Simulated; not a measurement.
# Ti2O2, PBE +U: a self-consistent calculation at fixed positions

Program: an electronic-structure code (development build), plane waves with its own PAW datasets. The cell is a known structure type with other elements put in, at an estimated volume. It was generated, and needn't be a real material.

## Input

Lengths are in Å, energies in eV and positions fractional. Keys for the starting density, mixing and convergence are left out.

```yaml
crystal:
  lattice:
    - [4.47582521, 2.2379126, 2.2379126]
    - [2.2379126, 4.47582521, 2.2379126]
    - [2.2379126, 2.2379126, 4.47582521]
  atoms:
    - { symbol: Ti, position: [0.0, 0.0, 0.0], spin: 2.0 }
    - { symbol: Ti, position: [0.5, 0.5, 0.5], spin: -2.0 }
    - { symbol: O, position: [0.25, 0.25, 0.25] }
    - { symbol: O, position: [0.75, 0.75, 0.75] }
kpoints:
  mp_grid: { grid: [7, 7, 7], shift: [0.5, 0.5, 0.5] }
magnetization:
  spin_polarized: true
scf:
  occupations: { method: fermi_dirac }
hamiltonian:
  pseudopotentials: { kind: paw }
  xc: pbe
  hubbard:
    projectors: all-electron-ortho-atomic
    sites: [{ species: Ti, l: d, u_eff: 6.69 }]
basis:
  ecutwfc: 420
```

## Result

- Free energy: -6131.4250 eV per cell, -1532.8562 eV per atom (its zero depends on the PAW datasets)
- Energy extrapolated to zero smearing: -6131.4250 eV per cell
- Valence electrons: 36
- k-points at the start of the run: 172 (the crystal's symmetry wasn't imposed)
- Spin: collinear
- Total spin moment of the cell: about 0.0 μB

Electrons near each atom are the smooth valence density's integral over a sphere (radii in Å: Ti 1.40, O 0.95). The spheres may overlap, only waves up to 11 Å⁻¹ are summed, and the values aren't ionic charges. The spin moments are the program's own, from other spheres that don't overlap.

| Atom | Electrons | Spin moment, μB |
|---|---|---|
| Ti 1 | 10.98 | 1.43 |
| Ti 2 | 10.98 | -1.43 |
| O 3 | 5.78 | 0.00 |
| O 4 | 5.78 | 0.00 |

Long-wave Fourier components of the smooth valence density, as its integral over the cell times exp(-iG·r), in electrons:

| h k l | d, Å | Re | Im |
|---|---|---|---|
| 0 1 1 | 2.584 | 4.84 | 0.00 |
| 1 0 1 | 2.584 | 4.84 | 0.00 |
| 1 1 0 | 2.584 | 5.02 | 0.00 |
| 2 2 2 | 2.584 | 4.83 | 0.00 |
| 1 1 2 | 2.238 | 18.3 | 0.00 |
| 1 2 1 | 2.238 | 18.3 | 0.00 |
| 2 1 1 | 2.238 | 18.3 | 0.00 |
| 1 0 -1 | 1.582 | 11.1 | 0.00 |
| 1 -1 0 | 1.582 | 10.6 | 0.00 |
| 0 1 -1 | 1.582 | 11.1 | 0.00 |
| 2 3 3 | 1.582 | 10.6 | 0.00 |
| 3 2 3 | 1.582 | 10.6 | 0.00 |
| 3 3 2 | 1.582 | 11.1 | 0.00 |
| 0 0 2 | 1.349 | 2.01 | 0.00 |

This state isn't known to be the ground state.
